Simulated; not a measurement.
# Bi2O9CuNb2, a composed functional: a self-consistent calculation at fixed positions

Program: an electronic-structure code (development build), plane waves with its own PAW datasets. The cell is a known structure type with other elements put in, then strained and with its atoms displaced. It was generated, and needn't be a real material.

## Input

Lengths are in Å, energies in eV and positions fractional. Keys for the starting density, mixing and convergence are left out.

```yaml
crystal:
  lattice:
    - [-2.750285, 2.660398, 0.107873]
    - [2.424046, 0.174865, 12.424229]
    - [2.732376, 2.642524, -0.028635]
  atoms:
    - { symbol: Bi, position: [0.197769, 0.405584, 0.809572] }
    - { symbol: Bi, position: [0.797207, 0.598303, 0.202939] }
    - { symbol: O, position: [0.245168, 0.502841, 0.244846] }
    - { symbol: O, position: [0.500051, 0.000589, 0.508524] }
    - { symbol: Cu, position: [0.992896, 0.99944, 0.991937] }
    - { symbol: O, position: [0.090047, 0.177104, 0.421828] }
    - { symbol: O, position: [0.405462, 0.823191, 0.104704] }
    - { symbol: Nb, position: [0.411972, 0.827907, 0.594287] }
    - { symbol: Nb, position: [0.598469, 0.173255, 0.407459] }
    - { symbol: O, position: [0.319192, 0.647842, 0.677853] }
    - { symbol: O, position: [0.669837, 0.352783, 0.312532] }
    - { symbol: O, position: [0.912574, 0.818623, 0.583288] }
    - { symbol: O, position: [0.584666, 0.178475, 0.910389] }
    - { symbol: O, position: [0.75353, 0.500262, 0.740081] }
kpoints:
  mp_grid: { grid: [5, 2, 5], shift: [0.0, 0.0, 0.0] }
magnetization:
  spin_polarized: false
scf:
  occupations: { method: methfessel_paxton, width: 0.0625 }
  lower_state_search: "off"
hamiltonian:
  pseudopotentials: { kind: paw }
  xc:
    exchange: { pbe: { weight: 1.0, kappa: 0.632, mu: 0.2415 } }
    correlation: { pbe: { weight: 1.0, beta: 0.047 } }
basis:
  ecutwfc: 420
```

## Result

- Free energy: -45778.7122 eV per cell, -3269.9080 eV per atom (its zero depends on the PAW datasets)
- Energy extrapolated to zero smearing: -45778.7122 eV per cell
- Valence electrons: 129
- k-points at the start of the run: 26
- Spin: not polarised

Electrons near each atom are the smooth valence density's integral over a sphere (radii in Å: Bi 1.40, O 0.95, Cu 1.40, Nb 1.40). The spheres may overlap, only waves up to 11 Å⁻¹ are summed, and the values aren't ionic charges.

| Atom | Electrons |
|---|---|
| Bi 1 | 12.70 |
| Bi 2 | 12.68 |
| O 3 | 5.72 |
| O 4 | 5.59 |
| Cu 5 | 17.83 |
| O 6 | 5.80 |
| O 7 | 5.82 |
| Nb 8 | 12.11 |
| Nb 9 | 12.12 |
| O 10 | 5.51 |
| O 11 | 5.51 |
| O 12 | 5.80 |
| O 13 | 5.82 |
| O 14 | 5.72 |

Long-wave Fourier components of the smooth valence density, as its integral over the cell times exp(-iG·r), in electrons:

| h k l | d, Å | Re | Im |
|---|---|---|---|
| 0 1 0 | 12.477 | 3.92 | 0.46 |
| 0 2 0 | 6.238 | 13.9 | -0.38 |
| 0 3 0 | 4.159 | -11.8 | 0.12 |
| 1 0 0 | 3.808 | -1.18 | 0.76 |
| 0 0 1 | 3.763 | -1.30 | 0.51 |
| 0 1 1 | 3.748 | -2.37 | 0.43 |
| 1 -1 0 | 3.744 | -2.77 | 0.55 |
| 1 1 0 | 3.548 | 7.09 | 1.00 |
| 0 1 -1 | 3.474 | 6.22 | -1.71 |
| 0 2 1 | 3.438 | 7.50 | 2.33 |
| 1 -2 0 | 3.400 | 6.47 | 0.44 |
| 0 4 0 | 3.119 | -0.71 | 0.47 |
| 1 2 0 | 3.119 | 32.5 | -0.05 |
| 0 2 -1 | 3.043 | 31.2 | -0.40 |

This state isn't known to be the ground state.
